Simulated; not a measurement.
# Co2C2O6, PBE: a self-consistent calculation at fixed positions

Program: an electronic-structure code (development build), plane waves with its own PAW datasets. The cell is strained, with displaced atoms. It was generated, and needn't be a real material.

## Input

Lengths are in Å, energies in eV and positions fractional. Keys for the starting density, mixing and convergence are left out.

```yaml
crystal:
  lattice:
    - [4.713602, 0.003583, -0.001642]
    - [-2.353698, 4.086007, 0.002333]
    - [-0.003825, -2.723328, 5.055591]
  atoms:
    - { symbol: Co, position: [0.998653, 0.000983, 0.998982] }
    - { symbol: Co, position: [0.492045, 0.0031, 0.503338] }
    - { symbol: C, position: [0.243159, 0.493901, 0.751608] }
    - { symbol: C, position: [0.75041, 0.496808, 0.24383] }
    - { symbol: O, position: [0.961656, 0.218594, 0.746326] }
    - { symbol: O, position: [0.519133, 0.501986, 0.743556] }
    - { symbol: O, position: [0.243501, 0.767222, 0.751099] }
    - { symbol: O, position: [0.0235, 0.775845, 0.249212] }
    - { symbol: O, position: [0.463855, 0.488966, 0.251592] }
    - { symbol: O, position: [0.742988, 0.219387, 0.253348] }
kpoints:
  mp_grid: { grid: [5, 5, 4], shift: [0.5, 0.5, 0.5] }
magnetization:
  spin_polarized: false
scf:
  occupations: { method: fermi_dirac }
  lower_state_search: "off"
hamiltonian:
  pseudopotentials: { kind: paw }
  xc: pbe
basis:
  ecutwfc: 420
```

## Result

- Free energy: -14153.0358 eV per cell, -1415.3036 eV per atom (its zero depends on the PAW datasets)
- Energy extrapolated to zero smearing: -14152.8886 eV per cell
- Valence electrons: 78
- k-points at the start of the run: 50
- Spin: not polarised

Electrons near each atom are the smooth valence density's integral over a sphere (radii in Å: Co 1.39, C 1.06, O 0.95). The spheres may overlap, only waves up to 11 Å⁻¹ are summed, and the values aren't ionic charges.

| Atom | Electrons |
|---|---|
| Co 1 | 16.41 |
| Co 2 | 16.41 |
| C 3 | 5.88 |
| C 4 | 5.64 |
| O 5 | 5.91 |
| O 6 | 5.93 |
| O 7 | 5.93 |
| O 8 | 5.92 |
| O 9 | 5.86 |
| O 10 | 5.89 |

Long-wave Fourier components of the smooth valence density, as the integral over the cell of the density times exp(-iG·r), in electrons:

| h k l | d, Å | Re | Im |
|---|---|---|---|
| 0 0 1 | 5.057 | -0.30 | 0.41 |
| 0 1 -1 | 3.946 | 0.52 | 0.33 |
| 1 0 0 | 3.945 | 0.07 | -0.65 |
| 1 -1 0 | 3.942 | -0.16 | -0.51 |
| 0 1 0 | 3.600 | 15.7 | -0.67 |
| 1 0 -1 | 3.598 | 16.2 | 0.53 |
| 1 -1 1 | 3.592 | 15.1 | 0.51 |
| 1 0 1 | 2.779 | 33.1 | 0.70 |
| 1 -1 -1 | 2.779 | 33.5 | 1.21 |
| 0 1 -2 | 2.779 | 33.3 | -0.06 |
| 0 0 2 | 2.528 | -3.83 | -0.67 |
| 0 1 1 | 2.437 | -0.21 | 0.46 |
| 1 0 -2 | 2.436 | -0.12 | -1.02 |
| 1 -1 2 | 2.434 | 0.08 | -0.62 |

This state isn't known to be the ground state. Spin polarisation was switched off, and a magnetic state may lie much lower.
